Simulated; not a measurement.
# BH2, a composed functional: a self-consistent calculation at fixed positions

Program: an electronic-structure code (development build), plane waves with its own PAW datasets. The cell is a crystal's, with a point defect. It was generated, and needn't be a real material.

## Input

Lengths are in Å, energies in eV and positions fractional. Keys for the starting density, mixing and convergence are left out.

```yaml
crystal:
  lattice:
    - [-0.086168, 2.078557, 2.214517]
    - [1.952415, -0.013925, 2.142273]
    - [1.946855, 2.000753, -0.008365]
  atoms:
    - { symbol: B, position: [0.966046, 0.015775, 0.008483] }
    - { symbol: H, position: [0.263775, 0.224773, 0.30223] }
    - { symbol: H, position: [0.754822, 0.7714, 0.734273] }
kpoints:
  mp_grid: { grid: [5, 5, 5], shift: [0, 0, 0] }
magnetization:
  spin_polarized: false
scf:
  occupations: { method: fermi_dirac, width: 0.0715 }
hamiltonian:
  pseudopotentials: { kind: paw }
  xc:
    exchange: pbe
    correlation: pbe
    exx: { coeff: 0.399, omega: 0.265 }
basis:
  ecutwfc: 420
```

## Result

The hybrid ran on the mesh above. Its free energy and density were then corrected to a 7×7×7 mesh, by adding the change that a PBE run showed between the two meshes.

- Free energy: -183.2983 eV per cell, -61.0994 eV per atom (its zero depends on the PAW datasets)
- Valence electrons: 5
- k-points at the start of the run: 63
- Spin: not polarised

Electrons near each atom are the smooth valence density's integral over a sphere (radii in Å: B 1.15, H 0.66). The spheres may overlap, only waves up to 11 Å⁻¹ are summed, and the values aren't ionic charges.

| Atom | Electrons |
|---|---|
| B 1 | 2.32 |
| H 2 | 0.60 |
| H 3 | 0.60 |

Long-wave Fourier components of the smooth valence density, as its integral over the cell times exp(-iG·r), in electrons:

| h k l | d, Å | Re | Im |
|---|---|---|---|
| 1 0 0 | 2.481 | 0.75 | 0.17 |
| 0 1 0 | 2.373 | 0.85 | -0.07 |
| 0 0 1 | 2.358 | 0.46 | -0.01 |
| 1 1 1 | 2.344 | 0.75 | 0.02 |
| 1 1 0 | 2.181 | -0.36 | 0.12 |
| 1 0 1 | 2.044 | -0.37 | 0.24 |
| 0 1 1 | 1.990 | -0.42 | 0.02 |
| 2 1 1 | 1.513 | 0.46 | -0.10 |
| 1 0 -1 | 1.498 | 0.41 | 0.02 |
| 0 1 -1 | 1.470 | 0.37 | 0.05 |
| 1 -1 0 | 1.459 | 0.44 | -0.03 |
| 1 2 1 | 1.443 | 0.40 | -0.07 |
| 1 1 2 | 1.395 | 0.30 | -0.10 |
| 2 1 0 | 1.327 | -0.08 | -0.02 |

This state isn't known to be the ground state.
